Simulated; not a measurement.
# HgSnCu2S4, PBE: a self-consistent calculation at fixed positions

Program: an electronic-structure code (development build), plane waves with its own PAW datasets. The cell is disordered. It was generated, and needn't be a real material.

## Input

Lengths are in Å, energies in eV and positions fractional. Keys for the starting density, mixing and convergence are left out.

```yaml
crystal:
  lattice:
    - [6.716939, -0.551009, -1.859258]
    - [-1.534056, 5.651233, -0.047342]
    - [-0.765215, -1.191997, 5.51932]
  atoms:
    - { symbol: Hg, position: [0.588524, 0.980382, 0.650294] }
    - { symbol: Sn, position: [0.849295, 0.368834, 0.435538] }
    - { symbol: Cu, position: [0.170165, 0.131226, 0.305021] }
    - { symbol: Cu, position: [0.067888, 0.539801, 0.065969] }
    - { symbol: S, position: [0.613341, 0.495946, 0.739548] }
    - { symbol: S, position: [0.397326, 0.96313, 0.022964] }
    - { symbol: S, position: [0.040279, 0.049184, 0.722975] }
    - { symbol: S, position: [0.626668, 0.688237, 0.216361] }
kpoints:
  mp_grid: { grid: [3, 4, 4], shift: [0.5, 0.0, 0.5] }
magnetization:
  spin_polarized: false
scf:
  occupations: { method: gaussian, width: 0.1017 }
  lower_state_search: "off"
hamiltonian:
  pseudopotentials: { kind: paw }
  xc: pbe
basis:
  ecutwfc: 420
```

## Result

- Free energy: -36691.6745 eV per cell, -4586.4593 eV per atom (its zero depends on the PAW datasets)
- Energy extrapolated to zero smearing: -36691.6672 eV per cell
- Valence electrons: 96
- k-points at the start of the run: 24
- Spin: not polarised

Electrons near each atom are the smooth valence density's integral over a sphere (radii in Å: Hg 1.40, Sn 1.40, Cu 1.40, S 1.32). The spheres may overlap, only waves up to 11 Å⁻¹ are summed, and the values aren't ionic charges.

| Atom | Electrons |
|---|---|
| Hg 1 | 18.41 |
| Sn 2 | 11.95 |
| Cu 3 | 17.90 |
| Cu 4 | 17.93 |
| S 5 | 4.99 |
| S 6 | 4.99 |
| S 7 | 4.98 |
| S 8 | 4.97 |

Long-wave Fourier components of the smooth valence density, as its integral over the cell times exp(-iG·r), in electrons:

| h k l | d, Å | Re | Im |
|---|---|---|---|
| 1 0 0 | 5.874 | 10.2 | -1.40 |
| 0 1 0 | 5.215 | 6.54 | -10.8 |
| 1 0 -1 | 5.137 | 28.7 | 6.68 |
| 1 -1 0 | 5.137 | -16.3 | 5.10 |
| 0 0 1 | 4.986 | -5.76 | -9.90 |
| 0 1 -1 | 4.421 | -8.78 | 3.57 |
| 1 -1 -1 | 3.710 | -0.33 | 8.85 |
| 1 1 -1 | 3.611 | 11.3 | 10.7 |
| 1 -1 1 | 3.458 | -14.3 | -11.4 |
| 2 0 -1 | 3.270 | 12.9 | -16.3 |
| 1 1 0 | 3.269 | -25.3 | -16.0 |
| 2 -1 0 | 3.211 | -6.93 | -19.9 |
| 2 -1 -1 | 3.156 | -7.01 | 17.9 |
| 1 0 1 | 3.154 | -7.99 | -33.0 |

This state isn't known to be the ground state.
